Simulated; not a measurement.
# As4Mo2, a composed functional: a self-consistent calculation at fixed positions

Program: an electronic-structure code (development build), plane waves with its own PAW datasets. The cell is a crystal's, with a point defect. It was generated, and needn't be a real material.

## Input

Lengths are in Å, energies in eV and positions fractional. Keys for the starting density, mixing and convergence are left out.

```yaml
crystal:
  lattice:
    - [-0.018519, 3.336929, -0.016327]
    - [4.454626, -1.693906, -0.006393]
    - [-0.723637, 1.70596, -6.730619]
  atoms:
    - { symbol: As, position: [0.850972, 0.372906, 0.696563] }
    - { symbol: Mo, position: [0.133221, 0.58899, 0.301036] }
    - { symbol: Mo, position: [0.140316, 0.254333, 0.976828] }
    - { symbol: As, position: [0.916432, 0.731064, 0.017746] }
    - { symbol: As, position: [0.587038, 0.80011, 0.609574] }
    - { symbol: As, position: [0.38981, 0.21896, 0.400155] }
kpoints:
  mp_grid: { grid: [6, 4, 3], shift: [0.5, 0.0, 0.5] }
magnetization:
  spin_polarized: false
scf:
  occupations: { method: fermi_dirac }
  lower_state_search: "off"
hamiltonian:
  pseudopotentials: { kind: paw }
  xc: { exchange: r2scan, correlation: pbe }
basis:
  ecutwfc: 500
```

## Result

- Free energy: -29386.6922 eV per cell, -4897.7820 eV per atom (its zero depends on the PAW datasets)
- Energy extrapolated to zero smearing: -29386.6352 eV per cell
- Valence electrons: 88
- k-points at the start of the run: 36
- Spin: not polarised

Electrons near each atom are the smooth valence density's integral over a sphere (radii in Å: As 1.40, Mo 1.40). The spheres may overlap, only waves up to 11 Å⁻¹ are summed, and the values aren't ionic charges.

| Atom | Electrons |
|---|---|
| As 1 | 14.46 |
| Mo 2 | 12.90 |
| Mo 3 | 12.83 |
| As 4 | 14.51 |
| As 5 | 14.20 |
| As 6 | 14.38 |

Long-wave Fourier components of the smooth valence density, as its integral over the cell times exp(-iG·r), in electrons:

| h k l | d, Å | Re | Im |
|---|---|---|---|
| 0 0 1 | 6.724 | -4.19 | 2.12 |
| 0 1 0 | 4.422 | -12.9 | -1.89 |
| 0 1 -1 | 3.881 | -2.65 | 2.51 |
| 0 1 1 | 3.532 | 0.39 | 4.84 |
| 0 0 2 | 3.362 | 8.78 | -1.75 |
| 1 -1 1 | 3.082 | -0.11 | -8.06 |
| 1 0 0 | 3.049 | 8.61 | 0.16 |
| 1 -1 0 | 3.021 | -0.46 | -2.41 |
| 1 0 1 | 3.014 | 4.12 | -1.18 |
| 0 1 -2 | 2.819 | -5.55 | 4.09 |
| 1 -1 2 | 2.624 | 33.6 | -0.81 |
| 1 0 -1 | 2.589 | 36.9 | -0.09 |
| 0 1 2 | 2.554 | 23.7 | 3.65 |
| 1 0 2 | 2.525 | 19.7 | -3.45 |

This state isn't known to be the ground state.
